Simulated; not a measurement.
# Tl4Mo2O8, LDA: a self-consistent calculation at fixed positions

Program: an electronic-structure code (development build), plane waves with its own PAW datasets. The cell is strained, with displaced atoms. It was generated, and needn't be a real material.

## Input

Lengths are in Å, energies in eV and positions fractional. Keys for the starting density, mixing and convergence are left out.

```yaml
crystal:
  lattice:
    - [5.310313, 3.224129, -0.000182]
    - [5.311946, -3.226817, 0.000421]
    - [0.147927, 0.000717, -8.077477]
  atoms:
    - { symbol: Tl, position: [0.994234, 0.022204, 0.989244] }
    - { symbol: Tl, position: [0.049161, 0.939138, 0.509533] }
    - { symbol: Tl, position: [0.329245, 0.319912, 0.835257] }
    - { symbol: Tl, position: [0.671742, 0.664812, 0.174187] }
    - { symbol: Mo, position: [0.687255, 0.646245, 0.686896] }
    - { symbol: Mo, position: [0.353366, 0.311182, 0.305614] }
    - { symbol: O, position: [0.623914, 0.751741, 0.489875] }
    - { symbol: O, position: [0.273258, 0.36469, 0.512886] }
    - { symbol: O, position: [0.782898, 0.337744, 0.710593] }
    - { symbol: O, position: [0.666243, 0.210775, 0.274205] }
    - { symbol: O, position: [0.901449, 0.711516, 0.779083] }
    - { symbol: O, position: [0.272728, 0.120893, 0.210259] }
    - { symbol: O, position: [0.394659, 0.756728, 0.803836] }
    - { symbol: O, position: [0.236426, 0.609821, 0.194411] }
kpoints:
  mp_grid: { grid: [3, 3, 3], shift: [0.0, 0.0, 0.5] }
magnetization:
  spin_polarized: false
scf:
  occupations: { method: fermi_dirac }
  lower_state_search: "off"
hamiltonian:
  pseudopotentials: { kind: paw }
  xc: lda
basis:
  ecutwfc: 420
```

## Result

- Free energy: -58713.2665 eV per cell, -4193.8048 eV per atom (its zero depends on the PAW datasets)
- Energy extrapolated to zero smearing: -58713.2665 eV per cell
- Valence electrons: 128
- k-points at the start of the run: 14
- Spin: not polarised

Electrons near each atom are the smooth valence density's integral over a sphere (radii in Å: Tl 1.40, Mo 1.40, O 0.95). The spheres may overlap, only waves up to 11 Å⁻¹ are summed, and the values aren't ionic charges.

| Atom | Electrons |
|---|---|
| Tl 1 | 11.11 |
| Tl 2 | 11.09 |
| Tl 3 | 11.10 |
| Tl 4 | 11.10 |
| Mo 5 | 14.68 |
| Mo 6 | 14.66 |
| O 7 | 5.76 |
| O 8 | 5.71 |
| O 9 | 5.70 |
| O 10 | 5.67 |
| O 11 | 5.71 |
| O 12 | 5.78 |
| O 13 | 5.58 |
| O 14 | 5.57 |

Long-wave Fourier components of the smooth valence density, as its integral over the cell times exp(-iG·r), in electrons:

| h k l | d, Å | Re | Im |
|---|---|---|---|
| 0 0 1 | 8.078 | -5.32 | 1.02 |
| 0 1 0 | 5.515 | -7.27 | 2.45 |
| 1 0 0 | 5.512 | -7.22 | -3.99 |
| 1 1 0 | 5.310 | -3.64 | -0.23 |
| 0 1 1 | 4.574 | -9.12 | -7.18 |
| 1 0 1 | 4.574 | -7.76 | 5.81 |
| 0 1 -1 | 4.535 | 15.8 | 3.51 |
| 1 0 -1 | 4.533 | 15.3 | -10.1 |
| 1 1 1 | 4.475 | 15.5 | -0.20 |
| 1 1 -1 | 4.401 | -6.35 | -2.15 |
| 0 0 2 | 4.039 | -22.4 | -1.78 |
| 0 1 2 | 3.273 | 37.9 | 8.71 |
| 1 0 2 | 3.273 | 37.1 | -8.32 |
| 0 1 -2 | 3.244 | 7.24 | -0.45 |

This state isn't known to be the ground state.
